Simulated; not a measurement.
# NbH2, r2SCAN: a self-consistent calculation at fixed positions

Program: an electronic-structure code (development build), plane waves with its own PAW datasets. The cell is a known structure type with other elements put in, at an estimated volume. It was generated, and needn't be a real material.

## Input

Lengths are in Å, energies in eV and positions fractional. Keys for the starting density, mixing and convergence are left out.

```yaml
crystal:
  lattice:
    - [0.0, 2.195223, 2.195223]
    - [2.195223, 0.0, 2.195223]
    - [2.195223, 2.195223, 0.0]
  atoms:
    - { symbol: Nb, position: [0.0, 0.0, 0.0] }
    - { symbol: H, position: [0.25, 0.25, 0.25] }
    - { symbol: H, position: [0.75, 0.75, 0.75] }
kpoints:
  mp_grid: { grid: [7, 7, 7], shift: [0.0, 0.0, 0.0] }
magnetization:
  spin_polarized: false
scf:
  occupations: { method: gaussian, width: 0.0107 }
  lower_state_search: "off"
hamiltonian:
  pseudopotentials: { kind: paw }
  xc: r2scan
basis:
  ecutwfc: 500
```

## Result

- Free energy: -4596.1728 eV per cell, -1532.0576 eV per atom (its zero depends on the PAW datasets)
- Energy extrapolated to zero smearing: -4596.1724 eV per cell
- Valence electrons: 15
- k-points at the start of the run: 20
- Spin: not polarised

Electrons near each atom are the smooth valence density's integral over a sphere (radii in Å: Nb 1.40, H 0.66). The spheres may overlap, only waves up to 11 Å⁻¹ are summed, and the values aren't ionic charges.

| Atom | Electrons |
|---|---|
| Nb 1 | 11.76 |
| H 2 | 0.82 |
| H 3 | 0.82 |

Long-wave Fourier components of the smooth valence density, as its integral over the cell times exp(-iG·r), in electrons:

| h k l | d, Å | Re | Im |
|---|---|---|---|
| 0 0 1 | 2.535 | 5.47 | 0.00 |
| 0 1 0 | 2.535 | 5.47 | 0.00 |
| 1 0 0 | 2.535 | 5.47 | 0.00 |
| 1 1 1 | 2.535 | 5.47 | 0.00 |
| 0 1 1 | 2.195 | 3.36 | 0.00 |
| 1 0 1 | 2.195 | 3.36 | 0.00 |
| 1 1 0 | 2.195 | 3.36 | 0.00 |
| 0 1 -1 | 1.552 | 2.63 | 0.00 |
| 1 0 -1 | 1.552 | 2.63 | 0.00 |
| 1 1 2 | 1.552 | 2.63 | 0.00 |
| 1 2 1 | 1.552 | 2.63 | 0.00 |
| 1 -1 0 | 1.552 | 2.63 | 0.00 |
| 2 1 1 | 1.552 | 2.63 | 0.00 |
| 0 1 2 | 1.324 | 1.07 | 0.00 |

This state isn't known to be the ground state.
